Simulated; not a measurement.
# Bi, a composed functional: a self-consistent calculation at fixed positions

Program: an electronic-structure code (development build), plane waves with its own PAW datasets. The system is an isolated atom, molecule or cluster in a periodic box.

## Input

Lengths are in Å, energies in eV and positions fractional. Keys for the starting density, mixing and convergence are left out.

```yaml
crystal:
  lattice:
    - [8.268351, 0.0, 0.0]
    - [0.0, 10.640143, 0.0]
    - [0.0, 0.0, 11.331757]
  atoms:
    - { symbol: Bi, position: [0.639381, 0.714877, 0.362255] }
kpoints:
  mp_grid: { grid: [1, 1, 1], shift: [0.0, 0.0, 0.0] }
magnetization:
  spin_polarized: false
scf:
  occupations: { method: fermi_dirac }
  lower_state_search: "off"
hamiltonian:
  pseudopotentials: { kind: paw }
  xc: { exchange: b88, correlation: lda }
basis:
  ecutwfc: 420
```

## Result

- Free energy: -12536.9239 eV per cell, -12536.9239 eV per atom (its zero depends on the PAW datasets)
- Energy extrapolated to zero smearing: -12536.7160 eV per cell
- Valence electrons: 15
- k-points at the start of the run: 1
- Spin: not polarised

Electrons near each atom are the smooth valence density's integral over a sphere (radii in Å: Bi 1.40). The spheres may overlap, only waves up to 11 Å⁻¹ are summed, and the values aren't ionic charges.

| Atom | Electrons |
|---|---|
| Bi 1 | 12.65 |

Long-wave Fourier components of the smooth valence density, as its integral over the cell times exp(-iG·r), in electrons:

| h k l | d, Å | Re | Im |
|---|---|---|---|
| 0 0 1 | 11.332 | -9.19 | -10.8 |
| 0 1 0 | 10.640 | -3.08 | 13.7 |
| 1 0 0 | 8.268 | -8.66 | 10.4 |
| 0 1 1 | 7.757 | 11.8 | -6.21 |
| 0 1 -1 | 7.757 | -8.01 | -10.7 |
| 1 0 1 | 6.679 | 12.8 | -0.13 |
| 1 0 -1 | 6.679 | -2.18 | -12.7 |
| 1 1 0 | 6.529 | -7.77 | -10.1 |
| 1 -1 0 | 6.529 | 11.3 | 5.82 |
| 0 0 2 | 5.666 | -1.93 | 12.0 |
| 1 1 1 | 5.657 | -2.53 | 11.9 |
| 1 1 -1 | 5.657 | 12.1 | 0.61 |
| 1 -1 1 | 5.657 | -2.78 | -11.8 |
| 1 -1 -1 | 5.657 | -11.2 | 4.62 |

This state isn't known to be the ground state.
